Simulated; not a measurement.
# NbNi3, HSE06: a self-consistent calculation at fixed positions

Program: an electronic-structure code (development build), plane waves with its own PAW datasets. The cell is a known structure type with other elements put in, at an estimated volume. It was generated, and needn't be a real material.

## Input

Lengths are in Å, energies in eV and positions fractional. Keys for the starting density, mixing and convergence are left out.

```yaml
crystal:
  lattice:
    - [0.0, 3.611336, 0.0]
    - [3.611336, 0.0, 0.0]
    - [1.805668, 1.805668, -3.668357]
  atoms:
    - { symbol: Nb, position: [0.0, 0.0, 0.0], spin: 1.0 }
    - { symbol: Ni, position: [0.75, 0.25, 0.5], spin: 2.0 }
    - { symbol: Ni, position: [0.25, 0.75, 0.5], spin: 2.0 }
    - { symbol: Ni, position: [0.5, 0.5, 0.0], spin: 2.0 }
kpoints:
  mp_grid: { grid: [3, 3, 3], shift: [0, 0, 0] }
magnetization:
  spin_polarized: true
scf:
  occupations: { method: fermi_dirac }
hamiltonian:
  pseudopotentials: { kind: paw }
  xc: hse06
basis:
  ecutwfc: 420
```

## Result

The hybrid ran on the mesh above. Its free energy and density were then corrected to a 6×6×5 mesh, by adding the change that a PBE run showed between the two meshes.

- Free energy: -22068.1939 eV per cell, -5517.0485 eV per atom (its zero depends on the PAW datasets)
- Valence electrons: 67
- k-points at the start of the run: 6
- Spin: collinear
- Total spin moment of the cell: about 0.7 μB

Electrons near each atom are the smooth valence density's integral over a sphere (radii in Å: Nb 1.40, Ni 1.38). The spheres may overlap, only waves up to 11 Å⁻¹ are summed, and the values aren't ionic charges. The spin moments are the program's own, from other spheres that don't overlap.

| Atom | Electrons | Spin moment, μB |
|---|---|---|
| Nb 1 | 11.57 | 0.19 |
| Ni 2 | 18.11 | -0.01 |
| Ni 3 | 18.11 | -0.01 |
| Ni 4 | 18.15 | 0.37 |

Long-wave Fourier components of the smooth valence density, as the integral over the cell of the density times exp(-iG·r), in electrons:

| h k l | d, Å | Re | Im |
|---|---|---|---|
| 0 0 1 | 3.668 | -6.73 | 0.00 |
| 0 1 0 | 3.240 | -6.90 | 0.00 |
| 1 0 0 | 3.240 | -6.90 | 0.00 |
| 0 1 1 | 3.240 | -6.90 | 0.00 |
| 1 0 1 | 3.240 | -6.90 | 0.00 |
| 1 1 1 | 2.554 | -7.06 | 0.00 |
| 1 -1 0 | 2.554 | -7.06 | 0.00 |
| 1 1 0 | 2.096 | 36.7 | 0.00 |
| 1 -1 1 | 2.096 | 36.7 | 0.00 |
| 1 -1 -1 | 2.096 | 36.7 | 0.00 |
| 1 1 2 | 2.096 | 36.7 | 0.00 |
| 0 1 -1 | 2.025 | -6.84 | 0.00 |
| 1 0 -1 | 2.025 | -6.84 | 0.00 |
| 0 1 2 | 2.025 | -6.84 | 0.00 |

This state isn't known to be the ground state. The atoms' spin moments are those before the correction to the finer mesh.
